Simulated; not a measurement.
# Ni2Cu3, HSE06: a self-consistent calculation at fixed positions

Program: an electronic-structure code (development build), plane waves with its own PAW datasets. The cell is a known structure type with other elements put in, at an estimated volume. It was generated, and needn't be a real material.

## Input

Lengths are in Å, energies in eV and positions fractional. Keys for the starting density, mixing and convergence are left out.

```yaml
crystal:
  lattice:
    - [1.87370792, 3.24535471, 0.0]
    - [-1.87370792, 3.24535471, 0.0]
    - [0.0, 0.0, 4.52465821]
  atoms:
    - { symbol: Ni, position: [0.3333, 0.3334, 0.138], spin: 2.0 }
    - { symbol: Ni, position: [0.6667, 0.6666, 0.862], spin: 2.0 }
    - { symbol: Cu, position: [0.0, 0.0, 0.0], spin: 1.0 }
    - { symbol: Cu, position: [0.3333, 0.3334, 0.625], spin: 1.0 }
    - { symbol: Cu, position: [0.6667, 0.6666, 0.375], spin: 1.0 }
kpoints:
  mp_grid: { grid: [3, 3, 2], shift: [0, 0, 0] }
magnetization:
  spin_polarized: true
scf:
  occupations: { method: fermi_dirac }
hamiltonian:
  pseudopotentials: { kind: paw }
  xc: hse06
basis:
  ecutwfc: 420
```

## Result

The hybrid ran on the mesh above. Its free energy and density were then corrected to a 6×6×4 mesh, by adding the change that a PBE run showed between the two meshes.

- Free energy: -31545.5269 eV per cell, -6309.1054 eV per atom (its zero depends on the PAW datasets)
- Valence electrons: 93
- k-points at the start of the run: 8
- Spin: collinear
- Total spin moment of the cell: about 0.3 μB

Electrons near each atom are the smooth valence density's integral over a sphere (radii in Å: Ni 1.38, Cu 1.40). The spheres may overlap, only waves up to 11 Å⁻¹ are summed, and the values aren't ionic charges. The spin moments are the program's own, from other spheres that don't overlap.

| Atom | Electrons | Spin moment, μB |
|---|---|---|
| Ni 1 | 18.34 | 0.18 |
| Ni 2 | 18.34 | 0.18 |
| Cu 3 | 19.26 | 0.02 |
| Cu 4 | 19.03 | 0.02 |
| Cu 5 | 19.03 | 0.02 |

Long-wave Fourier components of the smooth valence density, as its integral over the cell times exp(-iG·r), in electrons:

| h k l | d, Å | Re | Im |
|---|---|---|---|
| 0 0 1 | 4.525 | 13.5 | 0.00 |
| 0 1 0 | 3.245 | -14.2 | 0.00 |
| 1 1 0 | 3.245 | -14.1 | 0.00 |
| 1 0 0 | 3.245 | -14.1 | 0.00 |
| 0 1 1 | 2.637 | 15.0 | 0.00 |
| 0 1 -1 | 2.637 | 15.2 | 0.00 |
| 1 1 1 | 2.637 | 15.2 | 0.00 |
| 1 1 -1 | 2.637 | 15.0 | 0.00 |
| 1 0 1 | 2.637 | 15.0 | 0.00 |
| 1 0 -1 | 2.637 | 15.2 | 0.00 |
| 0 0 2 | 2.262 | 8.76 | 0.00 |
| 1 2 0 | 1.874 | 52.3 | 0.00 |
| 1 -1 0 | 1.874 | 52.3 | 0.00 |
| 2 1 0 | 1.874 | 52.3 | 0.00 |

This state isn't known to be the ground state.
